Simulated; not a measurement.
# Na2Ga2F8, r2SCAN: a self-consistent calculation at fixed positions

Program: an electronic-structure code (development build), plane waves with its own PAW datasets. The cell is a known structure type with other elements put in, at an estimated volume. It was generated, and needn't be a real material.

## Input

Lengths are in Å, energies in eV and positions fractional. Keys for the starting density, mixing and convergence are left out.

```yaml
crystal:
  lattice:
    - [3.569665, 3.269495, 0.0]
    - [3.569665, -3.269495, 0.0]
    - [0.0, 0.0, -7.09213]
  atoms:
    - { symbol: Na, position: [0.6552, 0.3448, 0.75] }
    - { symbol: Na, position: [0.3448, 0.6552, 0.25] }
    - { symbol: Ga, position: [0.1608, 0.8392, 0.75] }
    - { symbol: Ga, position: [0.8392, 0.1608, 0.25] }
    - { symbol: F, position: [0.292, 0.708, 0.9154] }
    - { symbol: F, position: [0.708, 0.292, 0.4154] }
    - { symbol: F, position: [0.708, 0.292, 0.0846] }
    - { symbol: F, position: [0.292, 0.708, 0.5846] }
    - { symbol: F, position: [0.1956, 0.1332, 0.75] }
    - { symbol: F, position: [0.8044, 0.8668, 0.25] }
    - { symbol: F, position: [0.1332, 0.1956, 0.25] }
    - { symbol: F, position: [0.8668, 0.8044, 0.75] }
kpoints:
  mp_grid: { grid: [4, 4, 3], shift: [0.5, 0.5, 0.5] }
magnetization:
  spin_polarized: false
scf:
  occupations: { method: cold, width: 0.1185 }
  lower_state_search: "off"
hamiltonian:
  pseudopotentials: { kind: paw }
  xc: r2scan
basis:
  ecutwfc: 500
```

## Result

- Free energy: -17026.1318 eV per cell, -1418.8443 eV per atom (its zero depends on the PAW datasets)
- Energy extrapolated to zero smearing: -17026.1318 eV per cell
- Valence electrons: 100
- k-points at the start of the run: 12
- Spin: not polarised

Electrons near each atom are the smooth valence density's integral over a sphere (radii in Å: Na 1.40, Ga 1.40, F 0.96). The spheres may overlap, only waves up to 11 Å⁻¹ are summed, and the values aren't ionic charges.

| Atom | Electrons |
|---|---|
| Na 1 | 8.19 |
| Na 2 | 8.19 |
| Ga 3 | 21.13 |
| Ga 4 | 21.13 |
| F 5 | 7.10 |
| F 6 | 7.10 |
| F 7 | 7.10 |
| F 8 | 7.10 |
| F 9 | 7.10 |
| F 10 | 7.10 |
| F 11 | 7.10 |
| F 12 | 7.10 |

Long-wave Fourier components of the smooth valence density, as its integral over the cell times exp(-iG·r), in electrons:

| h k l | d, Å | Re | Im |
|---|---|---|---|
| 0 1 0 | 4.822 | 9.01 | 0.00 |
| 1 0 0 | 4.822 | 9.01 | 0.00 |
| 0 1 1 | 3.988 | -19.7 | 0.00 |
| 0 1 -1 | 3.988 | 19.7 | 0.00 |
| 1 0 1 | 3.988 | 19.7 | 0.00 |
| 1 0 -1 | 3.988 | -19.7 | 0.00 |
| 1 1 0 | 3.570 | 46.0 | 0.00 |
| 0 0 2 | 3.546 | -45.6 | 0.00 |
| 1 -1 0 | 3.269 | -11.7 | 0.00 |
| 1 -1 1 | 2.969 | 31.2 | 0.00 |
| 1 -1 -1 | 2.969 | -31.2 | 0.00 |
| 0 1 2 | 2.857 | -15.7 | 0.00 |
| 0 1 -2 | 2.857 | -15.7 | 0.00 |
| 1 0 2 | 2.857 | -15.7 | 0.00 |

This state isn't known to be the ground state.
